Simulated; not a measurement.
# Ca2Zn2SnSb, PBE: a self-consistent calculation at fixed positions

Program: an electronic-structure code (development build), plane waves with its own PAW datasets. The cell is a crystal's, with a point defect. It was generated, and needn't be a real material.

## Input

Lengths are in Å, energies in eV and positions fractional. Keys for the starting density, mixing and convergence are left out.

```yaml
crystal:
  lattice:
    - [4.812871, 0.001092, 0.034591]
    - [-2.40549, 3.948079, 0.001846]
    - [0.056684, 0.036219, 7.635231]
  atoms:
    - { symbol: Ca, position: [0.969805, 0.011536, 0.250136] }
    - { symbol: Ca, position: [0.954101, 0.961905, 0.749308] }
    - { symbol: Zn, position: [0.2761, 0.639788, 0.079321] }
    - { symbol: Zn, position: [0.595382, 0.204725, 0.546316] }
    - { symbol: Sn, position: [0.336176, 0.703602, 0.458797] }
    - { symbol: Sb, position: [0.651603, 0.332477, 0.952166] }
kpoints:
  mp_grid: { grid: [5, 5, 3], shift: [0.0, 0.0, 0.0] }
magnetization:
  spin_polarized: false
scf:
  occupations: { method: fermi_dirac, width: 0.0154 }
  lower_state_search: "off"
hamiltonian:
  pseudopotentials: { kind: paw }
  xc: pbe
basis:
  ecutwfc: 420
```

## Result

- Free energy: -22781.4337 eV per cell, -3796.9056 eV per atom (its zero depends on the PAW datasets)
- Energy extrapolated to zero smearing: -22781.4326 eV per cell
- Valence electrons: 73
- k-points at the start of the run: 38
- Spin: not polarised

Electrons near each atom are the smooth valence density's integral over a sphere (radii in Å: Ca 1.40, Zn 1.40, Sn 1.40, Sb 1.40). The spheres may overlap, only waves up to 11 Å⁻¹ are summed, and the values aren't ionic charges.

| Atom | Electrons |
|---|---|
| Ca 1 | 8.50 |
| Ca 2 | 8.49 |
| Zn 3 | 11.20 |
| Zn 4 | 11.59 |
| Sn 5 | 12.63 |
| Sb 6 | 13.18 |

Long-wave Fourier components of the smooth valence density, as its integral over the cell times exp(-iG·r), in electrons:

| h k l | d, Å | Re | Im |
|---|---|---|---|
| 0 0 1 | 7.634 | -0.23 | -1.38 |
| 1 0 0 | 4.110 | -7.78 | -0.59 |
| 1 -1 0 | 4.109 | -11.8 | 0.92 |
| 0 1 0 | 3.949 | 1.72 | -0.50 |
| 0 0 2 | 3.817 | 17.0 | -2.34 |
| 1 0 1 | 3.646 | -6.07 | 0.72 |
| 1 -1 1 | 3.630 | 14.5 | -2.51 |
| 1 -1 -1 | 3.607 | -7.40 | -5.29 |
| 1 0 -1 | 3.593 | 16.0 | 4.88 |
| 0 1 1 | 3.521 | -1.08 | 0.19 |
| 0 1 -1 | 3.494 | -18.5 | -4.91 |
| 1 0 2 | 2.822 | -29.0 | -3.09 |
| 1 -1 2 | 2.807 | -22.0 | -0.59 |
| 1 -1 -2 | 2.786 | -29.5 | -7.22 |

This state isn't known to be the ground state.
